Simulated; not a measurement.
# In2Te2ErO4Bi2Cl, a composed functional: a self-consistent calculation at fixed positions

Program: an electronic-structure code (development build), plane waves with its own PAW datasets. The cell is a stack of two films. It was generated, and needn't be a real material.

## Input

Lengths are in Å, energies in eV and positions fractional. Keys for the starting density, mixing and convergence are left out.

```yaml
crystal:
  lattice:
    - [3.71151, 0.007203, -0.016308]
    - [-0.007203, -3.6813, -0.029185]
    - [-0.075019, 0.134252, 17.207768]
  atoms:
    - { symbol: In, position: [0.133084, 0.195617, 0.048938] }
    - { symbol: In, position: [0.162454, 0.244189, 0.245353] }
    - { symbol: Te, position: [0.629156, 0.66609, 0.153196] }
    - { symbol: Te, position: [0.711818, 0.68586, 0.339453] }
    - { symbol: Er, position: [0.777852, 0.065693, 0.751138] }
    - { symbol: O, position: [0.684456, 0.583296, 0.67952] }
    - { symbol: O, position: [0.256653, 0.124923, 0.678279] }
    - { symbol: O, position: [0.746522, 0.561314, 0.85291] }
    - { symbol: O, position: [0.282474, 0.051269, 0.857641] }
    - { symbol: Bi, position: [0.219453, 0.569363, 0.615511] }
    - { symbol: Bi, position: [0.28758, 0.571213, 0.926169] }
    - { symbol: Cl, position: [0.744891, 0.082605, 0.485126] }
kpoints:
  mp_grid: { grid: [5, 5, 1], shift: [0.5, 0.5, 0.5] }
magnetization:
  spin_polarized: false
scf:
  occupations: { method: fermi_dirac }
  lower_state_search: standard
hamiltonian:
  pseudopotentials: { kind: paw }
  xc: { exchange: r2scan, correlation: pbesol }
basis:
  ecutwfc: 500
```

## Result

- Free energy: -65577.6565 eV per cell, -5464.8047 eV per atom (its zero depends on the PAW datasets)
- Energy extrapolated to zero smearing: -65577.4128 eV per cell
- Valence electrons: 141
- k-points at the start of the run: 13
- Spin: not polarised

Electrons near each atom are the smooth valence density's integral over a sphere (radii in Å: In 1.40, Te 1.40, Er 1.40, O 0.95, Bi 1.40, Cl 1.28). The spheres may overlap, only waves up to 11 Å⁻¹ are summed, and the values aren't ionic charges.

| Atom | Electrons |
|---|---|
| In 1 | 11.52 |
| In 2 | 11.46 |
| Te 3 | 14.22 |
| Te 4 | 14.06 |
| Er 5 | 20.05 |
| O 6 | 5.88 |
| O 7 | 5.90 |
| O 8 | 5.69 |
| O 9 | 5.70 |
| Bi 10 | 12.98 |
| Bi 11 | 12.92 |
| Cl 12 | 6.19 |

Long-wave Fourier components of the smooth valence density, as its integral over the cell times exp(-iG·r), in electrons:

| h k l | d, Å | Re | Im |
|---|---|---|---|
| 0 0 1 | 17.206 | 10.7 | 14.7 |
| 0 0 2 | 8.603 | -28.2 | -6.90 |
| 0 0 3 | 5.735 | 9.41 | 0.30 |
| 0 0 4 | 4.301 | -6.36 | 4.67 |
| 1 0 0 | 3.711 | -0.71 | 6.44 |
| 0 1 0 | 3.681 | -5.36 | 0.99 |
| 1 0 -1 | 3.635 | -0.77 | -15.0 |
| 1 0 1 | 3.621 | 0.55 | -10.6 |
| 0 1 -1 | 3.611 | -9.99 | -16.0 |
| 0 1 1 | 3.588 | 5.06 | 6.73 |
| 0 0 5 | 3.441 | -11.7 | 4.12 |
| 1 0 -2 | 3.419 | 10.7 | -21.1 |
| 0 1 -2 | 3.404 | -5.23 | -0.70 |
| 1 0 2 | 3.397 | -7.54 | -24.4 |

This state isn't known to be the ground state.
